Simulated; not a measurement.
# Cs4Ag2Sb2, RPBE: a self-consistent calculation at fixed positions

Program: an electronic-structure code (development build), plane waves with its own PAW datasets. The cell is a known structure type with other elements put in, at an estimated volume. It was generated, and needn't be a real material.

## Input

Lengths are in Å, energies in eV and positions fractional. Keys for the starting density, mixing and convergence are left out.

```yaml
crystal:
  lattice:
    - [5.485113, 4.355516, 0.0]
    - [5.485113, -4.355516, 0.0]
    - [0.0, 0.0, -6.598949]
  atoms:
    - { symbol: Cs, position: [0.6822, 0.9744, 0.76] }
    - { symbol: Cs, position: [0.3178, 0.0256, 0.26] }
    - { symbol: Cs, position: [0.9744, 0.6822, 0.24] }
    - { symbol: Cs, position: [0.0256, 0.3178, 0.74] }
    - { symbol: Ag, position: [0.5023, 0.5023, 0.0] }
    - { symbol: Ag, position: [0.4977, 0.4977, 0.5] }
    - { symbol: Sb, position: [0.237, 0.763, 0.75] }
    - { symbol: Sb, position: [0.763, 0.237, 0.25] }
kpoints:
  mp_grid: { grid: [3, 3, 3], shift: [0.0, 0.0, 0.0] }
magnetization:
  spin_polarized: false
scf:
  occupations: { method: fermi_dirac }
  lower_state_search: "off"
hamiltonian:
  pseudopotentials: { kind: paw }
  xc: rpbe
basis:
  ecutwfc: 420
```

## Result

- Free energy: -50907.6240 eV per cell, -6363.4530 eV per atom (its zero depends on the PAW datasets)
- Energy extrapolated to zero smearing: -50907.6233 eV per cell
- Valence electrons: 104
- k-points at the start of the run: 8
- Spin: not polarised

Electrons near each atom are the smooth valence density's integral over a sphere (radii in Å: Cs 1.40, Ag 1.40, Sb 1.40). The spheres may overlap, only waves up to 11 Å⁻¹ are summed, and the values aren't ionic charges.

| Atom | Electrons |
|---|---|
| Cs 1 | 6.72 |
| Cs 2 | 6.72 |
| Cs 3 | 6.72 |
| Cs 4 | 6.72 |
| Ag 5 | 17.98 |
| Ag 6 | 17.98 |
| Sb 7 | 13.14 |
| Sb 8 | 13.14 |

Long-wave Fourier components of the smooth valence density, as its integral over the cell times exp(-iG·r), in electrons:

| h k l | d, Å | Re | Im |
|---|---|---|---|
| 0 1 0 | 6.822 | -24.6 | 0.00 |
| 1 0 0 | 6.822 | -24.6 | 0.00 |
| 1 1 0 | 5.485 | 45.2 | 0.00 |
| 0 1 1 | 4.743 | -15.7 | 1.21 |
| 0 1 -1 | 4.743 | 15.7 | 1.21 |
| 1 0 1 | 4.743 | 15.7 | 1.21 |
| 1 0 -1 | 4.743 | -15.7 | 1.21 |
| 1 -1 0 | 4.356 | 2.64 | 0.00 |
| 1 1 1 | 4.218 | 0.00 | 0.16 |
| 1 1 -1 | 4.218 | 0.00 | 0.16 |
| 1 -1 1 | 3.635 | -12.6 | 0.00 |
| 1 -1 -1 | 3.635 | 12.6 | 0.00 |
| 0 2 0 | 3.411 | 10.3 | 0.00 |
| 2 0 0 | 3.411 | 10.3 | 0.00 |

This state isn't known to be the ground state.
